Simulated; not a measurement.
# Cr2O2S4Nd, a composed functional +U: a self-consistent calculation at fixed positions

Program: an electronic-structure code (development build), plane waves with its own PAW datasets. The cell is a crystal's, with a point defect. It was generated, and needn't be a real material.

## Input

Lengths are in Å, energies in eV and positions fractional. Keys for the starting density, mixing and convergence are left out.

```yaml
crystal:
  lattice:
    - [-0.032435, -0.09242, 3.782487]
    - [0.150121, -8.009819, 0.198446]
    - [5.778735, -0.134721, 1.840735]
  symmetry: { detect: false, time_reversal: true }
  atoms:
    - { symbol: Cr, position: [0.479278, 0.504976, 0.974598] }
    - { symbol: Cr, position: [0.996774, 0.996292, 0.990949] }
    - { symbol: O, position: [0.871042, 0.924241, 0.331347] }
    - { symbol: O, position: [0.139821, 0.061355, 0.672593] }
    - { symbol: S, position: [0.530686, 0.782291, 0.941253] }
    - { symbol: S, position: [0.466531, 0.197157, 0.104795] }
    - { symbol: Nd, position: [0.280982, 0.793038, 0.465957] }
    - { symbol: S, position: [0.859227, 0.521362, 0.238025] }
    - { symbol: S, position: [0.134999, 0.459491, 0.706106] }
kpoints:
  mp_grid: { grid: [5, 3, 3], shift: [0.5, 0.0, 0.0] }
magnetization:
  spin_polarized: false
scf:
  occupations: { method: fermi_dirac }
hamiltonian:
  pseudopotentials: { kind: paw }
  xc:
    exchange: { pbe: { weight: 1.0, kappa: 0.789, mu: 0.2 } }
    correlation: pbe
  hubbard:
    projectors: all-electron-ortho-atomic
    sites:
      - { species: Cr, l: d, u_eff: 1.43 }
      - { species: Nd, l: f, u_eff: 6.01 }
total_charge: 1
basis:
  ecutwfc: 420
```

## Result

- Free energy: -18777.8208 eV per cell, -2086.4245 eV per atom (its zero depends on the PAW datasets)
- Energy extrapolated to zero smearing: -18777.6293 eV per cell
- Valence electrons: 77
- k-points at the start of the run: 23
- Spin: not polarised

Electrons near each atom are the smooth valence density's integral over a sphere (radii in Å: Cr 1.40, O 0.95, S 1.32, Nd 1.40). The spheres may overlap, only waves up to 11 Å⁻¹ are summed, and the values aren't ionic charges.

| Atom | Electrons |
|---|---|
| Cr 1 | 13.27 |
| Cr 2 | 13.29 |
| O 3 | 5.59 |
| O 4 | 5.40 |
| S 5 | 5.29 |
| S 6 | 4.99 |
| Nd 7 | 11.41 |
| S 8 | 5.10 |
| S 9 | 5.05 |

Eigenvalues of the Hubbard occupation matrices (for one spin):

- Cr 1 3d: 0.38 0.48 0.49 0.52 0.53
- Cr 2 3d: 0.32 0.35 0.42 0.46 0.75
- Nd 7 4f: 0.01 0.01 0.01 0.01 0.02 0.53 0.99

Long-wave Fourier components of the smooth valence density, as its integral over the cell times exp(-iG·r), in electrons:

| h k l | d, Å | Re | Im |
|---|---|---|---|
| 0 1 0 | 7.999 | 6.15 | 12.3 |
| 0 0 1 | 5.792 | 15.5 | -0.96 |
| 0 1 1 | 4.770 | -0.96 | -9.51 |
| 0 1 -1 | 4.616 | -7.98 | -5.72 |
| 0 2 0 | 4.000 | 21.1 | 4.75 |
| 1 0 0 | 3.612 | 2.81 | -8.98 |
| 1 0 1 | 3.573 | 1.81 | 7.11 |
| 0 2 1 | 3.346 | 21.2 | -0.84 |
| 1 1 0 | 3.338 | 21.5 | -2.28 |
| 1 1 1 | 3.334 | 15.8 | 4.40 |
| 1 -1 0 | 3.248 | 17.3 | 0.57 |
| 0 2 -1 | 3.239 | 14.1 | -8.91 |
| 1 -1 1 | 3.194 | 16.9 | 5.49 |
| 0 0 2 | 2.896 | 16.5 | 4.43 |

This state isn't known to be the ground state.
